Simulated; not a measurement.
# Zr2Si4O10, r2SCAN: a self-consistent calculation at fixed positions

Program: an electronic-structure code (development build), plane waves with its own PAW datasets. The cell is a known structure type with other elements put in, at an estimated volume. It was generated, and needn't be a real material.

## Input

Lengths are in Å, energies in eV and positions fractional. Keys for the starting density, mixing and convergence are left out.

```yaml
crystal:
  lattice:
    - [-6.399307, 0.0, 0.0]
    - [-1.220436, -4.103753, 2.850924]
    - [-1.220436, 4.103753, 2.850924]
  atoms:
    - { symbol: Zr, position: [0.75, 0.82941, 0.67059] }
    - { symbol: Zr, position: [0.25, 0.17059, 0.32941] }
    - { symbol: Si, position: [0.5, 0.5, 0.0] }
    - { symbol: Si, position: [0.0, 0.5, 0.0] }
    - { symbol: Si, position: [0.25, 0.81343, 0.68657] }
    - { symbol: Si, position: [0.75, 0.18657, 0.31343] }
    - { symbol: O, position: [0.25, 0.441, 0.059] }
    - { symbol: O, position: [0.75, 0.559, 0.941] }
    - { symbol: O, position: [0.0858, 0.1299, 0.7655] }
    - { symbol: O, position: [0.4142, 0.7345, 0.3701] }
    - { symbol: O, position: [0.9142, 0.8701, 0.2345] }
    - { symbol: O, position: [0.5858, 0.2655, 0.6299] }
    - { symbol: O, position: [0.6042, 0.2031, 0.1031] }
    - { symbol: O, position: [0.8958, 0.3969, 0.2969] }
    - { symbol: O, position: [0.3958, 0.7969, 0.8969] }
    - { symbol: O, position: [0.1042, 0.6031, 0.7031] }
kpoints:
  mp_grid: { grid: [3, 4, 4], shift: [0.0, 0.0, 0.0] }
magnetization:
  spin_polarized: false
scf:
  occupations: { method: gaussian, width: 0.0453 }
  lower_state_search: "off"
hamiltonian:
  pseudopotentials: { kind: paw }
  xc: r2scan
basis:
  ecutwfc: 500
```

## Result

- Free energy: -16645.6109 eV per cell, -1040.3507 eV per atom (its zero depends on the PAW datasets)
- Energy extrapolated to zero smearing: -16645.6074 eV per cell
- Valence electrons: 100
- k-points at the start of the run: 17
- Spin: not polarised

Electrons near each atom are the smooth valence density's integral over a sphere (radii in Å: Zr 1.40, Si 1.40, O 0.95). The spheres may overlap, only waves up to 11 Å⁻¹ are summed, and the values aren't ionic charges.

| Atom | Electrons |
|---|---|
| Zr 1 | 10.27 |
| Zr 2 | 10.27 |
| Si 3 | 6.85 |
| Si 4 | 6.85 |
| Si 5 | 7.96 |
| Si 6 | 7.96 |
| O 7 | 6.08 |
| O 8 | 6.08 |
| O 9 | 6.00 |
| O 10 | 6.00 |
| O 11 | 6.00 |
| O 12 | 6.00 |
| O 13 | 6.05 |
| O 14 | 6.05 |
| O 15 | 6.05 |
| O 16 | 6.05 |

Long-wave Fourier components of the smooth valence density, as its integral over the cell times exp(-iG·r), in electrons:

| h k l | d, Å | Re | Im |
|---|---|---|---|
| 0 0 1 | 4.683 | 3.46 | 0.00 |
| 0 1 0 | 4.683 | -3.46 | 0.00 |
| 1 0 1 | 4.427 | -5.32 | 0.00 |
| 1 1 0 | 4.427 | -5.32 | 0.00 |
| 0 1 -1 | 4.104 | 3.05 | 0.00 |
| 1 1 -1 | 3.366 | 2.61 | 0.00 |
| 1 -1 1 | 3.366 | -2.61 | 0.00 |
| 1 0 -1 | 3.195 | 0.98 | 0.00 |
| 1 -1 0 | 3.195 | 0.98 | 0.00 |
| 2 0 1 | 2.958 | 14.8 | 0.00 |
| 2 1 0 | 2.958 | -14.8 | 0.00 |
| 2 0 0 | 2.942 | -7.97 | 0.00 |
| 0 1 1 | 2.851 | -15.2 | 0.00 |
| 2 1 1 | 2.628 | 16.9 | 0.00 |

This state isn't known to be the ground state.
